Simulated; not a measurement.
# Ru3B2Th, PBE: a self-consistent calculation at fixed positions

Program: an electronic-structure code (development build), plane waves with its own PAW datasets. The cell is strained, with displaced atoms. It was generated, and needn't be a real material.

## Input

Lengths are in Å, energies in eV and positions fractional. Keys for the starting density, mixing and convergence are left out.

```yaml
crystal:
  lattice:
    - [5.706924, -0.036936, 0.003508]
    - [-2.885449, 4.952146, 0.002559]
    - [0.001948, 0.002765, 3.116419]
  atoms:
    - { symbol: Ru, position: [0.525279, 0.004118, 0.48541] }
    - { symbol: Ru, position: [0.477172, 0.479972, 0.46692] }
    - { symbol: Ru, position: [0.98069, 0.46264, 0.497584] }
    - { symbol: B, position: [0.308488, 0.645326, 0.004202] }
    - { symbol: B, position: [0.65515, 0.315321, 0.987253] }
    - { symbol: Th, position: [0.004562, 0.018976, 0.955025] }
kpoints:
  mp_grid: { grid: [4, 4, 6], shift: [0.0, 0.0, 0.5] }
magnetization:
  spin_polarized: false
scf:
  occupations: { method: fermi_dirac }
  lower_state_search: "off"
hamiltonian:
  pseudopotentials: { kind: paw }
  xc: pbe
basis:
  ecutwfc: 420
```

## Result

- Free energy: -31183.9352 eV per cell, -5197.3225 eV per atom (its zero depends on the PAW datasets)
- Energy extrapolated to zero smearing: -31183.8590 eV per cell
- Valence electrons: 66
- k-points at the start of the run: 48
- Spin: not polarised

Electrons near each atom are the smooth valence density's integral over a sphere (radii in Å: Ru 1.40, B 1.15, Th 1.40). The spheres may overlap, only waves up to 11 Å⁻¹ are summed, and the values aren't ionic charges.

| Atom | Electrons |
|---|---|
| Ru 1 | 15.36 |
| Ru 2 | 15.30 |
| Ru 3 | 15.42 |
| B 4 | 2.86 |
| B 5 | 3.00 |
| Th 6 | 8.68 |

Long-wave Fourier components of the smooth valence density, as its integral over the cell times exp(-iG·r), in electrons:

| h k l | d, Å | Re | Im |
|---|---|---|---|
| 1 -1 0 | 4.968 | -7.68 | 4.22 |
| 0 1 0 | 4.933 | -7.35 | -6.29 |
| 1 0 0 | 4.912 | -7.36 | 1.33 |
| 0 0 1 | 3.116 | -22.8 | -1.91 |
| 1 -2 0 | 2.866 | -4.00 | -0.73 |
| 2 -1 0 | 2.853 | -3.74 | -3.71 |
| 1 1 0 | 2.834 | -3.17 | 0.99 |
| 1 -1 1 | 2.640 | 10.2 | -2.10 |
| 1 -1 -1 | 2.640 | 9.86 | -1.88 |
| 0 1 1 | 2.637 | 9.52 | 4.65 |
| 1 0 1 | 2.634 | 9.57 | 1.78 |
| 0 1 -1 | 2.633 | 9.62 | 0.93 |
| 1 0 -1 | 2.629 | 9.95 | -4.48 |
| 2 -2 0 | 2.484 | 24.6 | -3.03 |

This state isn't known to be the ground state.
